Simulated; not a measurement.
# BrI2NLi6, a composed functional: a self-consistent calculation at fixed positions

Program: an electronic-structure code (development build), plane waves with its own PAW datasets. The cell is strained, with displaced atoms. It was generated, and needn't be a real material.

## Input

Lengths are in Å, energies in eV and positions fractional. Keys for the starting density, mixing and convergence are left out.

```yaml
crystal:
  lattice:
    - [0.022783, 4.657323, 4.679937]
    - [4.612554, 0.030746, 4.671974]
    - [4.621401, 4.658207, 0.021899]
  atoms:
    - { symbol: Br, position: [0.977244, 0.991662, 0.997287] }
    - { symbol: I, position: [0.747912, 0.780953, 0.731698] }
    - { symbol: I, position: [0.26084, 0.225034, 0.267574] }
    - { symbol: "N", position: [0.497055, 0.508077, 0.48] }
    - { symbol: Li, position: [0.674391, 0.311415, 0.67798] }
    - { symbol: Li, position: [0.686463, 0.319358, 0.279372] }
    - { symbol: Li, position: [0.301876, 0.673772, 0.322225] }
    - { symbol: Li, position: [0.307283, 0.722548, 0.632881] }
    - { symbol: Li, position: [0.702409, 0.662621, 0.271323] }
    - { symbol: Li, position: [0.315998, 0.360691, 0.647979] }
kpoints:
  mp_grid: { grid: [4, 4, 4], shift: [0.5, 0.5, 0.0] }
magnetization:
  spin_polarized: false
scf:
  occupations: { method: fermi_dirac }
  lower_state_search: "off"
hamiltonian:
  pseudopotentials: { kind: paw }
  xc: { exchange: { slater: 0.24, pbe: 0.76 }, correlation: pbe }
basis:
  ecutwfc: 420
```

## Result

- Free energy: -19280.6589 eV per cell, -1928.0659 eV per atom (its zero depends on the PAW datasets)
- Energy extrapolated to zero smearing: -19280.6589 eV per cell
- Valence electrons: 64
- k-points at the start of the run: 32
- Spin: not polarised

Electrons near each atom are the smooth valence density's integral over a sphere (radii in Å: Br 1.40, I 1.40, N 1.02, Li 1.40). The spheres may overlap, only waves up to 11 Å⁻¹ are summed, and the values aren't ionic charges.

| Atom | Electrons |
|---|---|
| Br 1 | 6.07 |
| I 2 | 15.09 |
| I 3 | 15.09 |
| N 4 | 5.18 |
| Li 5 | 3.34 |
| Li 6 | 3.23 |
| Li 7 | 3.72 |
| Li 8 | 3.52 |
| Li 9 | 3.52 |
| Li 10 | 4.14 |

Long-wave Fourier components of the smooth valence density, as its integral over the cell times exp(-iG·r), in electrons:

| h k l | d, Å | Re | Im |
|---|---|---|---|
| 1 1 1 | 5.384 | -6.60 | -0.12 |
| 0 0 1 | 5.350 | -8.56 | -1.57 |
| 1 0 0 | 5.348 | -6.02 | 0.64 |
| 0 1 0 | 5.337 | -0.70 | 0.76 |
| 1 1 0 | 4.665 | -10.6 | 2.42 |
| 1 0 1 | 4.642 | -11.2 | 4.14 |
| 0 1 1 | 4.606 | -11.5 | 1.67 |
| 2 1 1 | 3.301 | 28.1 | 0.16 |
| 1 2 1 | 3.282 | 28.2 | 0.19 |
| 1 1 2 | 3.281 | 27.8 | 0.76 |
| 0 1 -1 | 3.280 | 27.5 | -1.99 |
| 1 0 -1 | 3.272 | 27.8 | 1.14 |
| 1 -1 0 | 3.258 | 26.8 | -0.04 |
| 2 2 1 | 2.817 | 2.90 | 0.04 |

This state isn't known to be the ground state.
